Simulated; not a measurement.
# U2Al6, PBE: a self-consistent calculation at fixed positions

Program: an electronic-structure code (development build), plane waves with its own PAW datasets. The cell matches entry 1540344 of the Crystallography Open Database, at 1.037 times its volume per atom.

## Input

Lengths are in Å, energies in eV and positions fractional. Keys for the starting density, mixing and convergence are left out.

```yaml
crystal:
  lattice:
    - [8.60969638, 0.0, 0.0]
    - [0.0, 4.30484819, 0.0]
    - [0.0, 0.0, 4.30484819]
  atoms:
    - { symbol: U, position: [0.0, 0.0, 0.0], spin: 2.0 }
    - { symbol: U, position: [0.5, 0.0, 0.0], spin: 2.0 }
    - { symbol: Al, position: [0.0, 0.5, 0.5] }
    - { symbol: Al, position: [0.5, 0.5, 0.5] }
    - { symbol: Al, position: [0.25, 0.0, 0.5] }
    - { symbol: Al, position: [0.75, 0.0, 0.5] }
    - { symbol: Al, position: [0.25, 0.5, 0.0] }
    - { symbol: Al, position: [0.75, 0.5, 0.0] }
kpoints:
  mp_grid: { grid: [2, 4, 4], shift: [0.5, 0.5, 0.5] }
magnetization:
  spin_polarized: true
scf:
  occupations: { method: cold, width: 0.0111 }
hamiltonian:
  pseudopotentials: { kind: paw }
  xc: pbe
basis:
  ecutwfc: 420
```

## Result

- Free energy: -31407.0323 eV per cell, -3925.8790 eV per atom (its zero depends on the PAW datasets)
- Energy extrapolated to zero smearing: -31407.0324 eV per cell
- Valence electrons: 46
- k-points at the start of the run: 3
- Spin: collinear
- Total spin moment of the cell: about 5.5 μB

Electrons near each atom are the smooth valence density's integral over a sphere (radii in Å: U 1.40, Al 1.40). The spheres may overlap, only waves up to 11 Å⁻¹ are summed, and the values aren't ionic charges. The spin moments are the program's own, from other spheres that don't overlap.

| Atom | Electrons | Spin moment, μB |
|---|---|---|
| U 1 | 10.98 | 2.08 |
| U 2 | 10.98 | 2.08 |
| Al 3 | 2.09 | 0.09 |
| Al 4 | 2.09 | 0.09 |
| Al 5 | 2.09 | 0.09 |
| Al 6 | 2.09 | 0.09 |
| Al 7 | 2.09 | 0.09 |
| Al 8 | 2.09 | 0.09 |

Long-wave Fourier components of the smooth valence density, as the integral over the cell of the density times exp(-iG·r), in electrons:

| h k l | d, Å | Re | Im |
|---|---|---|---|
| 0 0 1 | 4.305 | 14.6 | 0.00 |
| 0 1 0 | 4.305 | 14.6 | 0.00 |
| 2 0 0 | 4.305 | 14.6 | 0.00 |
| 0 1 1 | 3.044 | 9.87 | 0.00 |
| 0 1 -1 | 3.044 | 9.87 | 0.00 |
| 2 0 1 | 3.044 | 9.87 | 0.00 |
| 2 0 -1 | 3.044 | 9.87 | 0.00 |
| 2 1 0 | 3.044 | 9.87 | 0.00 |
| 2 -1 0 | 3.044 | 9.87 | 0.00 |
| 2 1 1 | 2.485 | 7.99 | 0.00 |
| 2 1 -1 | 2.485 | 7.99 | 0.00 |
| 2 -1 1 | 2.485 | 7.99 | 0.00 |
| 2 -1 -1 | 2.485 | 7.99 | 0.00 |
| 0 0 2 | 2.152 | 4.65 | 0.00 |

This state isn't known to be the ground state. An open f shell has many self-consistent states, and a run often ends in a higher one.
